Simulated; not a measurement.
# Sr2SbMnO6, a composed functional: a self-consistent calculation at fixed positions

Program: an electronic-structure code (development build), plane waves with its own PAW datasets. The cell is strained, with displaced atoms. It was generated, and needn't be a real material.

## Input

Lengths are in Å, energies in eV and positions fractional. Keys for the starting density, mixing and convergence are left out.

```yaml
crystal:
  lattice:
    - [-0.030812, 5.618403, -0.04903]
    - [5.365501, -0.030812, -0.036194]
    - [2.693671, 2.829459, -4.072111]
  atoms:
    - { symbol: Sr, position: [0.236123, 0.741805, 0.516401] }
    - { symbol: Sr, position: [0.737459, 0.242192, 0.488508] }
    - { symbol: Sb, position: [0.955094, 0.979313, 0.010325] }
    - { symbol: Mn, position: [0.489891, 0.444748, 0.04584] }
    - { symbol: O, position: [0.746175, 0.770993, 0.460733] }
    - { symbol: O, position: [0.213089, 0.216284, 0.536947] }
    - { symbol: O, position: [0.292643, 0.327845, 0.927134] }
    - { symbol: O, position: [0.244494, 0.791053, 0.938976] }
    - { symbol: O, position: [0.78269, 0.819192, 0.909746] }
    - { symbol: O, position: [0.716388, 0.249924, 0.992022] }
kpoints:
  mp_grid: { grid: [4, 4, 5], shift: [0.5, 0.0, 0.5] }
magnetization:
  spin_polarized: false
scf:
  occupations: { method: fermi_dirac }
  lower_state_search: "off"
hamiltonian:
  pseudopotentials: { kind: paw }
  xc: { exchange: b88, correlation: vwn5 }
basis:
  ecutwfc: 420
```

## Result

- Free energy: -21157.9267 eV per cell, -2115.7927 eV per atom (its zero depends on the PAW datasets)
- Energy extrapolated to zero smearing: -21157.7844 eV per cell
- Valence electrons: 86
- k-points at the start of the run: 40
- Spin: not polarised

Electrons near each atom are the smooth valence density's integral over a sphere (radii in Å: Sr 1.40, Sb 1.40, Mn 1.40, O 0.95). The spheres may overlap, only waves up to 11 Å⁻¹ are summed, and the values aren't ionic charges.

| Atom | Electrons |
|---|---|
| Sr 1 | 8.11 |
| Sr 2 | 8.08 |
| Sb 3 | 14.89 |
| Mn 4 | 15.81 |
| O 5 | 5.84 |
| O 6 | 5.83 |
| O 7 | 5.73 |
| O 8 | 5.80 |
| O 9 | 5.96 |
| O 10 | 5.93 |

Long-wave Fourier components of the smooth valence density, as the integral over the cell of the density times exp(-iG·r), in electrons:

| h k l | d, Å | Re | Im |
|---|---|---|---|
| 1 0 1 | 4.647 | 1.48 | 5.42 |
| 1 0 0 | 4.570 | -1.65 | 2.33 |
| 0 1 1 | 4.494 | -2.88 | 0.00 |
| 0 1 0 | 4.438 | 2.48 | -2.62 |
| 0 0 1 | 4.029 | 18.6 | 3.42 |
| 1 -1 0 | 3.902 | 19.8 | -1.46 |
| 1 1 1 | 3.858 | 19.6 | 9.39 |
| 1 1 2 | 2.817 | 17.5 | 0.71 |
| 2 0 1 | 2.809 | 17.5 | 1.65 |
| 1 -1 1 | 2.806 | 15.7 | -3.39 |
| 1 -1 -1 | 2.799 | 17.6 | -1.19 |
| 1 1 0 | 2.756 | 18.4 | 12.5 |
| 0 2 1 | 2.682 | 16.9 | 10.5 |
| 1 0 2 | 2.440 | -3.83 | 5.35 |

This state isn't known to be the ground state. Spin polarisation was switched off, and a magnetic state may lie much lower.
